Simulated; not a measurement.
# CoCl2, r2SCAN: a self-consistent calculation at fixed positions

Program: an electronic-structure code (development build), plane waves with its own PAW datasets. The cell matches entry 9014719 of the Crystallography Open Database, at 0.987 times its volume per atom.

## Input

Lengths are in Å, energies in eV and positions fractional. Keys for the starting density, mixing and convergence are left out.

```yaml
crystal:
  lattice:
    - [1.76877258, 1.02119858, 5.76116062]
    - [-1.76877258, 1.02119858, 5.76116062]
    - [0.0, -2.04240712, 5.76116062]
  atoms:
    - { symbol: Co, position: [0.0, 0.0, 0.0] }
    - { symbol: Cl, position: [0.58913, 0.58914, 0.58913] }
    - { symbol: Cl, position: [0.41087, 0.41086, 0.41087] }
kpoints:
  mp_grid: { grid: [6, 6, 6], shift: [0.0, 0.0, 0.0] }
magnetization:
  spin_polarized: false
scf:
  occupations: { method: fermi_dirac, width: 0.0466 }
  lower_state_search: "off"
hamiltonian:
  pseudopotentials: { kind: paw }
  xc: r2scan
basis:
  ecutwfc: 500
```

## Result

- Free energy: -7300.0025 eV per cell, -2433.3342 eV per atom (its zero depends on the PAW datasets)
- Energy extrapolated to zero smearing: -7299.9734 eV per cell
- Valence electrons: 31
- k-points at the start of the run: 32
- Spin: not polarised

Electrons near each atom are the smooth valence density's integral over a sphere (radii in Å: Co 1.39, Cl 1.28). The spheres may overlap, only waves up to 11 Å⁻¹ are summed, and the values aren't ionic charges.

| Atom | Electrons |
|---|---|
| Co 1 | 16.30 |
| Cl 2 | 6.22 |
| Cl 3 | 6.22 |

Long-wave Fourier components of the smooth valence density, as its integral over the cell times exp(-iG·r), in electrons:

| h k l | d, Å | Re | Im |
|---|---|---|---|
| 1 1 1 | 5.761 | 16.6 | 0.00 |
| 0 0 1 | 3.017 | 6.63 | 0.00 |
| 1 0 0 | 3.017 | 6.63 | 0.00 |
| 0 1 0 | 3.017 | 6.63 | 0.00 |
| 1 0 1 | 2.888 | 15.1 | 0.00 |
| 0 1 1 | 2.888 | 15.1 | 0.00 |
| 1 1 0 | 2.888 | 15.1 | 0.00 |
| 2 2 2 | 2.881 | 5.93 | 0.00 |
| 1 1 2 | 2.499 | 8.13 | 0.00 |
| 2 1 1 | 2.499 | 8.13 | 0.00 |
| 1 2 1 | 2.499 | 8.13 | 0.00 |
| 2 1 2 | 2.293 | 14.6 | 0.00 |
| 1 2 2 | 2.293 | 14.6 | 0.00 |
| 2 2 1 | 2.293 | 14.6 | 0.00 |

This state isn't known to be the ground state.
